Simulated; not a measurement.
# Cu4Sb2, a composed functional: a self-consistent calculation at fixed positions

Program: an electronic-structure code (development build), plane waves with its own PAW datasets. The cell is strained, with displaced atoms. It was generated, and needn't be a real material.

## Input

Lengths are in Å, energies in eV and positions fractional. Keys for the starting density, mixing and convergence are left out.

```yaml
crystal:
  lattice:
    - [3.920704, -0.054826, 0.047252]
    - [-0.054826, 4.064002, -0.059039]
    - [0.0721, -0.090085, 6.021725]
  atoms:
    - { symbol: Cu, position: [0.018147, 0.02129, 0.993246] }
    - { symbol: Cu, position: [0.485803, 0.49923, 0.009221] }
    - { symbol: Sb, position: [0.488876, 0.998936, 0.705314] }
    - { symbol: Sb, position: [0.005115, 0.501733, 0.302294] }
    - { symbol: Cu, position: [0.512847, 0.026491, 0.264183] }
    - { symbol: Cu, position: [0.982401, 0.514955, 0.726103] }
kpoints:
  mp_grid: { grid: [3, 3, 2], shift: [0, 0, 0] }
magnetization:
  spin_polarized: false
scf:
  occupations: { method: fermi_dirac }
hamiltonian:
  pseudopotentials: { kind: paw }
  xc: { exchange: pbesol, correlation: pbesol, exx: { coeff: 0.428 } }
basis:
  ecutwfc: 420
```

## Result

The hybrid ran on the mesh above. Its free energy and density were then corrected to a 5×5×3 mesh, by adding the change that a PBEsol run showed between the two meshes.

- Free energy: -39323.0903 eV per cell, -6553.8484 eV per atom (its zero depends on the PAW datasets)
- Valence electrons: 106
- k-points at the start of the run: 10
- Spin: not polarised

Electrons near each atom are the smooth valence density's integral over a sphere (radii in Å: Cu 1.40, Sb 1.40). The spheres may overlap, only waves up to 11 Å⁻¹ are summed, and the values aren't ionic charges.

| Atom | Electrons |
|---|---|
| Cu 1 | 18.83 |
| Cu 2 | 18.81 |
| Sb 3 | 13.18 |
| Sb 4 | 13.20 |
| Cu 5 | 18.67 |
| Cu 6 | 18.68 |

Long-wave Fourier components of the smooth valence density, as its integral over the cell times exp(-iG·r), in electrons:

| h k l | d, Å | Re | Im |
|---|---|---|---|
| 0 0 1 | 6.019 | 23.3 | -0.22 |
| 0 1 0 | 4.061 | -0.30 | -3.24 |
| 1 0 0 | 3.919 | -0.06 | -1.28 |
| 0 1 -1 | 3.413 | 5.14 | 7.96 |
| 0 1 1 | 3.322 | -2.58 | -12.4 |
| 1 0 1 | 3.320 | -1.48 | 10.3 |
| 1 0 -1 | 3.249 | -1.28 | -16.7 |
| 0 0 2 | 3.009 | -13.7 | -1.51 |
| 1 -1 0 | 2.859 | -16.7 | -3.02 |
| 1 1 0 | 2.783 | -16.6 | 0.82 |
| 1 -1 1 | 2.621 | 37.5 | 2.05 |
| 1 -1 -1 | 2.546 | 32.4 | 1.96 |
| 1 1 -1 | 2.529 | 29.5 | -1.62 |
| 1 1 1 | 2.523 | 38.6 | -2.86 |

This state isn't known to be the ground state.
